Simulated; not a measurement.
# Cr2O6Ca2, r2SCAN: a self-consistent calculation at fixed positions

Program: an electronic-structure code (development build), plane waves with its own PAW datasets. The cell is a known structure type with other elements put in, at an estimated volume. It was generated, and needn't be a real material.

## Input

Lengths are in Å, energies in eV and positions fractional. Keys for the starting density, mixing and convergence are left out.

```yaml
crystal:
  lattice:
    - [3.81961647, 0.0, 0.0]
    - [0.0, 3.81961647, 0.0]
    - [0.0, 0.0, 7.63923295]
  atoms:
    - { symbol: Cr, position: [0.0, 0.0, 0.0], spin: 3.0 }
    - { symbol: Cr, position: [0.0, 0.0, 0.5], spin: -3.0 }
    - { symbol: O, position: [0.5, 0.0, 0.0] }
    - { symbol: O, position: [0.5, 0.0, 0.5] }
    - { symbol: O, position: [0.0, 0.5, 0.0] }
    - { symbol: O, position: [0.0, 0.5, 0.5] }
    - { symbol: O, position: [0.0, 0.0, 0.25] }
    - { symbol: O, position: [0.0, 0.0, 0.75] }
    - { symbol: Ca, position: [0.5, 0.5, 0.25] }
    - { symbol: Ca, position: [0.5, 0.5, 0.75] }
kpoints:
  mp_grid: { grid: [5, 5, 3], shift: [0.5, 0.5, 0.5] }
magnetization:
  spin_polarized: true
scf:
  occupations: { method: fermi_dirac, width: 0.0258 }
hamiltonian:
  pseudopotentials: { kind: paw }
  xc: r2scan
basis:
  ecutwfc: 500
```

## Result

- Free energy: -13830.8105 eV per cell, -1383.0811 eV per atom (its zero depends on the PAW datasets)
- Energy extrapolated to zero smearing: -13830.8004 eV per cell
- Valence electrons: 84
- k-points at the start of the run: 12
- Spin: collinear
- Total spin moment of the cell: about 0.0 μB

Electrons near each atom are the smooth valence density's integral over a sphere (radii in Å: Cr 1.40, O 0.95, Ca 1.40). The spheres may overlap, only waves up to 11 Å⁻¹ are summed, and the values aren't ionic charges. The spin moments are the program's own, from other spheres that don't overlap.

| Atom | Electrons | Spin moment, μB |
|---|---|---|
| Cr 1 | 14.63 | 1.66 |
| Cr 2 | 14.63 | -1.66 |
| O 3 | 5.74 | -0.04 |
| O 4 | 5.74 | 0.04 |
| O 5 | 5.74 | -0.04 |
| O 6 | 5.74 | 0.04 |
| O 7 | 5.75 | 0.00 |
| O 8 | 5.75 | 0.00 |
| Ca 9 | 8.33 | 0.00 |
| Ca 10 | 8.33 | 0.00 |

Long-wave Fourier components of the smooth valence density, as the integral over the cell of the density times exp(-iG·r), in electrons:

| h k l | d, Å | Re | Im |
|---|---|---|---|
| 0 0 2 | 3.820 | 17.8 | 0.00 |
| 0 1 0 | 3.820 | 17.9 | 0.00 |
| 1 0 0 | 3.820 | 17.9 | 0.00 |
| 0 1 2 | 2.701 | 18.8 | 0.00 |
| 0 1 -2 | 2.701 | 18.8 | 0.00 |
| 1 0 2 | 2.701 | 18.8 | 0.00 |
| 1 0 -2 | 2.701 | 18.8 | 0.00 |
| 1 1 0 | 2.701 | 18.8 | 0.00 |
| 1 -1 0 | 2.701 | 18.8 | 0.00 |
| 1 1 2 | 2.205 | -14.4 | 0.00 |
| 1 1 -2 | 2.205 | -14.4 | 0.00 |
| 1 -1 2 | 2.205 | -14.4 | 0.00 |
| 1 -1 -2 | 2.205 | -14.4 | 0.00 |
| 0 0 4 | 1.910 | 36.0 | 0.00 |

This state isn't known to be the ground state.
